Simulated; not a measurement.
# HoC2, r2SCAN: a self-consistent calculation at fixed positions

Program: an electronic-structure code (development build), plane waves with its own PAW datasets. The cell is strained, with displaced atoms. It was generated, and needn't be a real material.

## Input

Lengths are in Å, energies in eV and positions fractional. Keys for the starting density, mixing and convergence are left out.

```yaml
crystal:
  lattice:
    - [0.00084, 3.716632, 0.062266]
    - [3.636154, 0.00084, -0.036272]
    - [1.849108, 1.806187, -3.097151]
  atoms:
    - { symbol: Ho, position: [0.977307, 0.922491, 0.063482] }
    - { symbol: C, position: [0.352641, 0.421959, 0.228306] }
    - { symbol: C, position: [0.618587, 0.59845, 0.789441] }
kpoints:
  mp_grid: { grid: [6, 6, 6], shift: [0.0, 0.5, 0.5] }
magnetization:
  spin_polarized: false
scf:
  occupations: { method: cold, width: 0.2235 }
hamiltonian:
  pseudopotentials: { kind: paw }
  xc: r2scan
basis:
  ecutwfc: 500
```

## Result

- Free energy: -11831.4063 eV per cell, -3943.8021 eV per atom (its zero depends on the PAW datasets)
- Energy extrapolated to zero smearing: -11831.3614 eV per cell
- Valence electrons: 29
- k-points at the start of the run: 108
- Spin: not polarised

Electrons near each atom are the smooth valence density's integral over a sphere (radii in Å: Ho 1.40, C 1.06). The spheres may overlap, only waves up to 11 Å⁻¹ are summed, and the values aren't ionic charges.

| Atom | Electrons |
|---|---|
| Ho 1 | 19.02 |
| C 2 | 4.04 |
| C 3 | 4.04 |

Long-wave Fourier components of the smooth valence density, as the integral over the cell of the density times exp(-iG·r), in electrons:

| h k l | d, Å | Re | Im |
|---|---|---|---|
| 1 0 0 | 3.237 | 10.7 | 1.71 |
| 0 1 1 | 3.166 | 10.7 | 1.65 |
| 1 0 1 | 3.143 | 9.25 | -3.70 |
| 0 1 0 | 3.112 | 8.09 | 6.79 |
| 0 0 1 | 3.108 | 13.5 | -5.43 |
| 1 1 1 | 2.600 | 15.9 | 2.67 |
| 1 -1 0 | 2.597 | 15.3 | -3.49 |
| 1 -1 -1 | 2.031 | 9.24 | 0.44 |
| 1 1 0 | 2.003 | 7.98 | 5.54 |
| 1 1 2 | 1.985 | 9.58 | -1.58 |
| 1 -1 1 | 1.957 | 7.73 | -6.05 |
| 2 0 1 | 1.857 | 10.3 | -0.72 |
| 1 0 -1 | 1.836 | 8.21 | 4.42 |
| 0 2 1 | 1.818 | 8.72 | 4.14 |

This state isn't known to be the ground state. Spin polarisation was switched off, and a magnetic state may lie much lower.
